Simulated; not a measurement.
# ZnS2Te4, PBE with spin-orbit coupling: a self-consistent calculation at fixed positions

Program: an electronic-structure code (development build), plane waves with its own PAW datasets. The cell is a known structure type with other elements put in, then strained and with its atoms displaced. It was generated, and needn't be a real material.

## Input

Lengths are in Å, energies in eV and positions fractional. Keys for the starting density, mixing and convergence are left out.

```yaml
crystal:
  lattice:
    - [0.006875, 5.87999, -0.026857]
    - [5.864341, 0.006875, -0.021186]
    - [2.956779, 2.97027, -5.878784]
  atoms:
    - { symbol: Zn, position: [0.994438, 0.995491, 0.003039] }
    - { symbol: S, position: [0.496978, 0.507944, 0.000396] }
    - { symbol: S, position: [0.759601, 0.256583, 0.491831] }
    - { symbol: Te, position: [0.370842, 0.375985, 0.747966] }
    - { symbol: Te, position: [0.627732, 0.127735, 0.245851] }
    - { symbol: Te, position: [0.884252, 0.857275, 0.742854] }
    - { symbol: Te, position: [0.136607, 0.624632, 0.258808] }
kpoints:
  mp_grid: { grid: [4, 4, 3], shift: [0.5, 0.5, 0.0] }
magnetization:
  noncollinear: true
  spin_orbit: true
scf:
  occupations: { method: fermi_dirac, width: 0.0719 }
hamiltonian:
  pseudopotentials: { kind: paw_fr }
  xc: pbe
total_charge: -2
basis:
  ecutwfc: 420
```

## Result

- Free energy: -33034.0944 eV per cell, -4719.1563 eV per atom (its zero depends on the PAW datasets)
- Energy extrapolated to zero smearing: -33034.0533 eV per cell
- Valence electrons: 90
- k-points at the start of the run: 24
- Spin: spinor wavefunctions, with every site's spin moment under 0.01 μB

Electrons near each atom are the smooth valence density's integral over a sphere (radii in Å: Zn 1.40, S 1.32, Te 1.40). The spheres may overlap, only waves up to 11 Å⁻¹ are summed, and the values aren't ionic charges.

| Atom | Electrons |
|---|---|
| Zn 1 | 11.56 |
| S 2 | 5.51 |
| S 3 | 5.44 |
| Te 4 | 14.27 |
| Te 5 | 14.29 |
| Te 6 | 14.26 |
| Te 7 | 14.28 |

Long-wave Fourier components of the smooth valence density, as its integral over the cell times exp(-iG·r), in electrons:

| h k l | d, Å | Re | Im |
|---|---|---|---|
| 0 0 1 | 5.854 | 9.53 | -0.42 |
| 1 0 1 | 5.274 | 5.21 | -2.59 |
| 0 1 1 | 5.259 | 5.18 | 2.76 |
| 1 0 0 | 5.235 | 6.40 | 3.51 |
| 0 1 0 | 5.228 | 4.41 | -3.14 |
| 1 1 1 | 4.157 | 9.62 | -2.62 |
| 1 -1 0 | 4.147 | 9.54 | -0.30 |
| 1 1 2 | 3.408 | 15.5 | -41.2 |
| 1 -1 1 | 3.386 | 17.0 | 41.4 |
| 1 -1 -1 | 3.382 | 12.7 | -40.8 |
| 1 1 0 | 3.371 | 15.4 | 41.4 |
| 1 0 2 | 3.266 | 7.29 | 4.33 |
| 0 1 2 | 3.260 | 6.43 | -4.87 |
| 0 1 -1 | 3.238 | 7.46 | 3.29 |

This state isn't known to be the ground state.
